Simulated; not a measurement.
# Ti2O6La2, r2SCAN: a self-consistent calculation at fixed positions

Program: an electronic-structure code (development build), plane waves with its own PAW datasets. The cell is a known structure type with other elements put in, at an estimated volume. It was generated, and needn't be a real material.

## Input

Lengths are in Å, energies in eV and positions fractional. Keys for the starting density, mixing and convergence are left out.

```yaml
crystal:
  lattice:
    - [3.941983, 3.941983, 0.0]
    - [0.0, 3.941983, 3.941983]
    - [3.941983, 0.0, 3.941983]
  atoms:
    - { symbol: Ti, position: [0.25, 0.25, 0.25], spin: 1.0 }
    - { symbol: Ti, position: [0.75, 0.75, 0.75], spin: 1.0 }
    - { symbol: O, position: [0.0, 0.5, 0.5] }
    - { symbol: O, position: [0.5, 0.0, 0.0] }
    - { symbol: O, position: [0.0, 0.5, 0.0] }
    - { symbol: O, position: [0.5, 0.0, 0.5] }
    - { symbol: O, position: [0.0, 0.0, 0.5] }
    - { symbol: O, position: [0.5, 0.5, 0.0] }
    - { symbol: La, position: [0.0, 0.0, 0.0] }
    - { symbol: La, position: [0.5, 0.5, 0.5] }
kpoints:
  mp_grid: { grid: [4, 4, 4], shift: [0.0, 0.0, 0.0] }
magnetization:
  spin_polarized: true
scf:
  occupations: { method: fermi_dirac }
hamiltonian:
  pseudopotentials: { kind: paw }
  xc: r2scan
basis:
  ecutwfc: 500
```

## Result

- Free energy: -20968.8785 eV per cell, -2096.8879 eV per atom (its zero depends on the PAW datasets)
- Energy extrapolated to zero smearing: -20968.8159 eV per cell
- Valence electrons: 82
- k-points at the start of the run: 8
- Spin: collinear, with every site's spin moment under 0.01 μB

Electrons near each atom are the smooth valence density's integral over a sphere (radii in Å: Ti 1.40, O 0.95, La 1.40). The spheres may overlap, only waves up to 11 Å⁻¹ are summed, and the values aren't ionic charges.

| Atom | Electrons |
|---|---|
| Ti 1 | 12.07 |
| Ti 2 | 12.07 |
| O 3 | 5.78 |
| O 4 | 5.78 |
| O 5 | 5.78 |
| O 6 | 5.78 |
| O 7 | 5.78 |
| O 8 | 5.78 |
| La 9 | 8.10 |
| La 10 | 8.10 |

Long-wave Fourier components of the smooth valence density, as its integral over the cell times exp(-iG·r), in electrons:

| h k l | d, Å | Re | Im |
|---|---|---|---|
| 0 1 1 | 3.942 | -16.1 | 0.00 |
| 1 0 1 | 3.942 | -16.1 | 0.00 |
| 1 1 0 | 3.942 | -16.1 | 0.00 |
| 0 1 -1 | 2.787 | 12.0 | 0.00 |
| 1 0 -1 | 2.787 | 12.0 | 0.00 |
| 1 1 2 | 2.787 | 12.0 | 0.00 |
| 1 2 1 | 2.787 | 12.0 | 0.00 |
| 1 -1 0 | 2.787 | 12.0 | 0.00 |
| 2 1 1 | 2.787 | 12.0 | 0.00 |
| 0 0 2 | 2.276 | 14.8 | 0.00 |
| 0 2 0 | 2.276 | 14.8 | 0.00 |
| 2 0 0 | 2.276 | 14.8 | 0.00 |
| 2 2 2 | 2.276 | 14.8 | 0.00 |
| 0 2 2 | 1.971 | 30.0 | 0.00 |

This state isn't known to be the ground state.
